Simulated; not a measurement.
# Ir8Gd4, a composed functional: a self-consistent calculation at fixed positions

Program: an electronic-structure code (development build), plane waves with its own PAW datasets. The cell is a known structure type with other elements put in, at an estimated volume. It was generated, and needn't be a real material.

## Input

Lengths are in Å, energies in eV and positions fractional. Keys for the starting density, mixing and convergence are left out.

```yaml
crystal:
  lattice:
    - [5.405813, 0.0, 0.0]
    - [-2.702906, 4.681572, 0.0]
    - [0.0, 0.0, 8.982247]
  atoms:
    - { symbol: Ir, position: [0.0, 0.0, 0.0] }
    - { symbol: Ir, position: [0.0, 0.0, 0.5] }
    - { symbol: Ir, position: [0.833, 0.666, 0.25] }
    - { symbol: Ir, position: [0.167, 0.833, 0.75] }
    - { symbol: Ir, position: [0.334, 0.167, 0.25] }
    - { symbol: Ir, position: [0.167, 0.334, 0.75] }
    - { symbol: Ir, position: [0.833, 0.167, 0.25] }
    - { symbol: Ir, position: [0.666, 0.833, 0.75] }
    - { symbol: Gd, position: [0.3333, 0.6667, 0.063] }
    - { symbol: Gd, position: [0.6666, 0.3333, 0.563] }
    - { symbol: Gd, position: [0.3333, 0.6667, 0.437] }
    - { symbol: Gd, position: [0.6667, 0.3334, 0.937] }
kpoints:
  mp_grid: { grid: [4, 4, 2], shift: [0.0, 0.0, 0.0] }
magnetization:
  spin_polarized: false
scf:
  occupations: { method: gaussian, width: 0.2226 }
  lower_state_search: "off"
hamiltonian:
  pseudopotentials: { kind: paw }
  xc: { exchange: { pbe: 0.85, rpbe: 0.15 }, correlation: pbesol }
basis:
  ecutwfc: 420
```

## Result

- Free energy: -132986.0767 eV per cell, -11082.1731 eV per atom (its zero depends on the PAW datasets)
- Energy extrapolated to zero smearing: -132984.6729 eV per cell
- Valence electrons: 208
- k-points at the start of the run: 14
- Spin: not polarised

Electrons near each atom are the smooth valence density's integral over a sphere (radii in Å: Ir 1.40, Gd 1.40). The spheres may overlap, only waves up to 11 Å⁻¹ are summed, and the values aren't ionic charges.

| Atom | Electrons |
|---|---|
| Ir 1 | 15.96 |
| Ir 2 | 15.96 |
| Ir 3 | 16.00 |
| Ir 4 | 16.01 |
| Ir 5 | 16.00 |
| Ir 6 | 16.00 |
| Ir 7 | 16.01 |
| Ir 8 | 16.00 |
| Gd 9 | 15.91 |
| Gd 10 | 15.91 |
| Gd 11 | 15.91 |
| Gd 12 | 15.91 |

Long-wave Fourier components of the smooth valence density, as the integral over the cell of the density times exp(-iG·r), in electrons:

| h k l | d, Å | Re | Im |
|---|---|---|---|
| 0 1 0 | 4.682 | 12.3 | 0.00 |
| 1 0 0 | 4.682 | 12.3 | 0.00 |
| 1 -1 0 | 4.682 | 12.2 | -0.01 |
| 0 0 2 | 4.491 | -14.4 | 0.00 |
| 0 1 1 | 4.152 | -4.52 | 0.00 |
| 0 1 -1 | 4.152 | 4.50 | 0.01 |
| 1 0 1 | 4.152 | 4.52 | 0.00 |
| 1 0 -1 | 4.152 | -4.50 | 0.01 |
| 1 -1 1 | 4.152 | -4.51 | 0.01 |
| 1 -1 -1 | 4.152 | 4.51 | -0.01 |
| 0 1 2 | 3.241 | -4.80 | 0.00 |
| 0 1 -2 | 3.241 | -4.80 | 0.01 |
| 1 0 2 | 3.241 | -4.80 | 0.00 |
| 1 0 -2 | 3.241 | -4.80 | -0.01 |

This state isn't known to be the ground state. Spin polarisation was switched off, and a magnetic state may lie much lower.
